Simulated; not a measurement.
# Zn2O2LaP2, PBE with spin-orbit coupling: a self-consistent calculation at fixed positions

Program: an electronic-structure code (development build), plane waves with its own PAW datasets. The cell is a known structure type with other elements put in, at an estimated volume. It was generated, and needn't be a real material.

## Input

Lengths are in Å, energies in eV and positions fractional. Keys for the starting density, mixing and convergence are left out.

```yaml
crystal:
  lattice:
    - [2.678787, 4.639793, 0.0]
    - [-2.678787, 4.639793, 0.0]
    - [0.0, 0.0, 7.932933]
  atoms:
    - { symbol: Zn, position: [0.6667, 0.6666, 0.7] }
    - { symbol: Zn, position: [0.3333, 0.3334, 0.3] }
    - { symbol: O, position: [0.6667, 0.6666, 0.45] }
    - { symbol: O, position: [0.3333, 0.3334, 0.55] }
    - { symbol: La, position: [0.0, 0.0, 0.0] }
    - { symbol: P, position: [0.6667, 0.6666, 0.25] }
    - { symbol: P, position: [0.3333, 0.3334, 0.75] }
kpoints:
  mp_grid: { grid: [4, 4, 3], shift: [0.0, 0.0, 0.0] }
magnetization:
  noncollinear: true
  spin_orbit: true
scf:
  occupations: { method: fermi_dirac }
hamiltonian:
  pseudopotentials: { kind: paw_fr }
  xc: pbe
basis:
  ecutwfc: 420
```

## Result

- Free energy: -15537.7631 eV per cell, -2219.6804 eV per atom (its zero depends on the PAW datasets)
- Energy extrapolated to zero smearing: -15537.6989 eV per cell
- Valence electrons: 57
- k-points at the start of the run: 17
- Spin: spinor wavefunctions, with every site's spin moment under 0.01 μB

Electrons near each atom are the smooth valence density's integral over a sphere (radii in Å: Zn 1.40, O 0.95, La 1.40, P 1.39). The spheres may overlap, only waves up to 11 Å⁻¹ are summed, and the values aren't ionic charges.

| Atom | Electrons |
|---|---|
| Zn 1 | 10.98 |
| Zn 2 | 10.98 |
| O 3 | 5.78 |
| O 4 | 5.78 |
| La 5 | 7.98 |
| P 6 | 5.18 |
| P 7 | 5.18 |

Long-wave Fourier components of the smooth valence density, as its integral over the cell times exp(-iG·r), in electrons:

| h k l | d, Å | Re | Im |
|---|---|---|---|
| 0 0 1 | 7.933 | -8.84 | 0.00 |
| 0 1 0 | 4.640 | -12.0 | 0.00 |
| 1 0 0 | 4.640 | -12.0 | 0.00 |
| 1 1 0 | 4.640 | -12.0 | 0.00 |
| 0 1 1 | 4.005 | 5.20 | 0.00 |
| 0 1 -1 | 4.005 | 21.8 | 0.00 |
| 1 0 1 | 4.005 | 5.18 | 0.00 |
| 1 0 -1 | 4.005 | 21.8 | 0.00 |
| 1 1 1 | 4.005 | 21.8 | 0.00 |
| 1 1 -1 | 4.005 | 5.18 | 0.00 |
| 0 0 2 | 3.966 | -6.94 | 0.00 |
| 0 1 2 | 3.015 | 13.0 | 0.00 |
| 0 1 -2 | 3.015 | 4.97 | 0.00 |
| 1 0 2 | 3.015 | 13.0 | 0.00 |

This state isn't known to be the ground state.
